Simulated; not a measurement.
# F6KMoCs2, PBE: a self-consistent calculation at fixed positions

Program: an electronic-structure code (development build), plane waves with its own PAW datasets. The cell is a known structure type with other elements put in, at an estimated volume. It was generated, and needn't be a real material.

## Input

Lengths are in Å, energies in eV and positions fractional. Keys for the starting density, mixing and convergence are left out.

```yaml
crystal:
  lattice:
    - [0.0, 4.507999, 4.507999]
    - [4.507999, 0.0, 4.507999]
    - [4.507999, 4.507999, 0.0]
  atoms:
    - { symbol: F, position: [0.785, 0.215, 0.215] }
    - { symbol: F, position: [0.215, 0.785, 0.215] }
    - { symbol: F, position: [0.215, 0.785, 0.785] }
    - { symbol: F, position: [0.785, 0.215, 0.785] }
    - { symbol: F, position: [0.215, 0.215, 0.785] }
    - { symbol: F, position: [0.785, 0.785, 0.215] }
    - { symbol: K, position: [0.5, 0.5, 0.5] }
    - { symbol: Mo, position: [0.0, 0.0, 0.0] }
    - { symbol: Cs, position: [0.25, 0.25, 0.25] }
    - { symbol: Cs, position: [0.75, 0.75, 0.75] }
kpoints:
  mp_grid: { grid: [4, 4, 4], shift: [0.0, 0.0, 0.0] }
magnetization:
  spin_polarized: false
scf:
  occupations: { method: methfessel_paxton, width: 0.2122 }
  lower_state_search: "off"
hamiltonian:
  pseudopotentials: { kind: paw }
  xc: pbe
basis:
  ecutwfc: 420
```

## Result

- Free energy: -22692.8917 eV per cell, -2269.2892 eV per atom (its zero depends on the PAW datasets)
- Energy extrapolated to zero smearing: -22692.8546 eV per cell
- Valence electrons: 83
- k-points at the start of the run: 8
- Spin: not polarised

Electrons near each atom are the smooth valence density's integral over a sphere (radii in Å: F 0.96, K 1.40, Mo 1.40, Cs 1.40). The spheres may overlap, only waves up to 11 Å⁻¹ are summed, and the values aren't ionic charges.

| Atom | Electrons |
|---|---|
| F 1 | 6.76 |
| F 2 | 6.76 |
| F 3 | 6.76 |
| F 4 | 6.76 |
| F 5 | 6.76 |
| F 6 | 6.76 |
| K 7 | 7.91 |
| Mo 8 | 13.67 |
| Cs 9 | 6.71 |
| Cs 10 | 6.71 |

Long-wave Fourier components of the smooth valence density, as its integral over the cell times exp(-iG·r), in electrons:

| h k l | d, Å | Re | Im |
|---|---|---|---|
| 0 0 1 | 5.205 | 12.6 | 0.00 |
| 0 1 0 | 5.205 | 12.6 | 0.00 |
| 1 0 0 | 5.205 | 12.6 | 0.00 |
| 1 1 1 | 5.205 | 12.6 | 0.00 |
| 0 1 1 | 4.508 | 20.4 | 0.00 |
| 1 0 1 | 4.508 | 20.4 | 0.00 |
| 1 1 0 | 4.508 | 20.4 | 0.00 |
| 0 1 -1 | 3.188 | 11.0 | 0.00 |
| 1 0 -1 | 3.188 | 11.0 | 0.00 |
| 1 1 2 | 3.188 | 11.0 | 0.00 |
| 1 -1 0 | 3.188 | 11.0 | 0.00 |
| 1 2 1 | 3.188 | 11.0 | 0.00 |
| 2 1 1 | 3.188 | 11.0 | 0.00 |
| 0 1 2 | 2.718 | 0.50 | 0.00 |

This state isn't known to be the ground state.
